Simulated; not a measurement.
# Ag5Ba2LaS6, r2SCAN: a self-consistent calculation at fixed positions

Program: an electronic-structure code (development build), plane waves with its own PAW datasets. The cell is strained, with displaced atoms. It was generated, and needn't be a real material.

## Input

Lengths are in Å, energies in eV and positions fractional. Keys for the starting density, mixing and convergence are left out.

```yaml
crystal:
  lattice:
    - [0.003711, 4.184089, 0.233648]
    - [7.030653, -2.085942, -0.058972]
    - [0.857828, -0.616501, -10.816655]
  atoms:
    - { symbol: Ag, position: [0.014387, 0.050261, 0.739915] }
    - { symbol: Ag, position: [0.005854, 0.963589, 0.254323] }
    - { symbol: Ag, position: [0.00644, 0.993017, 0.995975] }
    - { symbol: Ba, position: [0.257243, 0.505256, 0.289083] }
    - { symbol: Ba, position: [0.742751, 0.495165, 0.704753] }
    - { symbol: La, position: [0.494848, 0.995672, 0.511171] }
    - { symbol: S, position: [0.158648, 0.310267, 0.899162] }
    - { symbol: S, position: [0.849138, 0.682725, 0.106913] }
    - { symbol: S, position: [0.124676, 0.260715, 0.549285] }
    - { symbol: S, position: [0.853612, 0.718087, 0.452537] }
    - { symbol: Ag, position: [0.335706, 0.697674, 0.970385] }
    - { symbol: Ag, position: [0.647164, 0.297547, 0.030812] }
    - { symbol: S, position: [0.430383, 0.835764, 0.749571] }
    - { symbol: S, position: [0.573526, 0.179415, 0.258158] }
kpoints:
  mp_grid: { grid: [5, 3, 2], shift: [0.0, 0.5, 0.0] }
magnetization:
  spin_polarized: false
scf:
  occupations: { method: gaussian, width: 0.1646 }
  lower_state_search: "off"
hamiltonian:
  pseudopotentials: { kind: paw }
  xc: r2scan
basis:
  ecutwfc: 500
```

## Result

- Free energy: -61664.9844 eV per cell, -4404.6417 eV per atom (its zero depends on the PAW datasets)
- Energy extrapolated to zero smearing: -61664.9844 eV per cell
- Valence electrons: 162
- k-points at the start of the run: 16
- Spin: not polarised

Electrons near each atom are the smooth valence density's integral over a sphere (radii in Å: Ag 1.40, Ba 1.40, La 1.40, S 1.32). The spheres may overlap, only waves up to 11 Å⁻¹ are summed, and the values aren't ionic charges.

| Atom | Electrons |
|---|---|
| Ag 1 | 18.19 |
| Ag 2 | 18.10 |
| Ag 3 | 18.17 |
| Ba 4 | 7.39 |
| Ba 5 | 7.37 |
| La 6 | 8.21 |
| S 7 | 5.49 |
| S 8 | 5.46 |
| S 9 | 5.46 |
| S 10 | 5.40 |
| Ag 11 | 18.07 |
| Ag 12 | 18.10 |
| S 13 | 5.44 |
| S 14 | 5.41 |

Long-wave Fourier components of the smooth valence density, as the integral over the cell of the density times exp(-iG·r), in electrons:

| h k l | d, Å | Re | Im |
|---|---|---|---|
| 0 0 1 | 10.772 | 35.8 | 0.76 |
| 0 1 0 | 7.015 | 32.8 | -1.03 |
| 0 1 1 | 6.080 | 2.09 | 2.13 |
| 0 1 -1 | 5.695 | -4.02 | -0.66 |
| 0 0 2 | 5.386 | 11.0 | -1.82 |
| 0 1 2 | 4.427 | -21.3 | 1.08 |
| 0 1 -2 | 4.132 | -4.06 | 2.72 |
| 1 0 0 | 4.003 | 24.1 | -3.24 |
| 1 -1 0 | 3.981 | 22.6 | -3.01 |
| 1 -1 -1 | 3.900 | 11.6 | -1.73 |
| 1 0 -1 | 3.865 | -2.75 | -2.12 |
| 1 0 1 | 3.649 | 6.00 | -1.73 |
| 0 0 3 | 3.591 | 36.8 | 2.71 |
| 1 -1 1 | 3.588 | -12.0 | -1.72 |

This state isn't known to be the ground state.
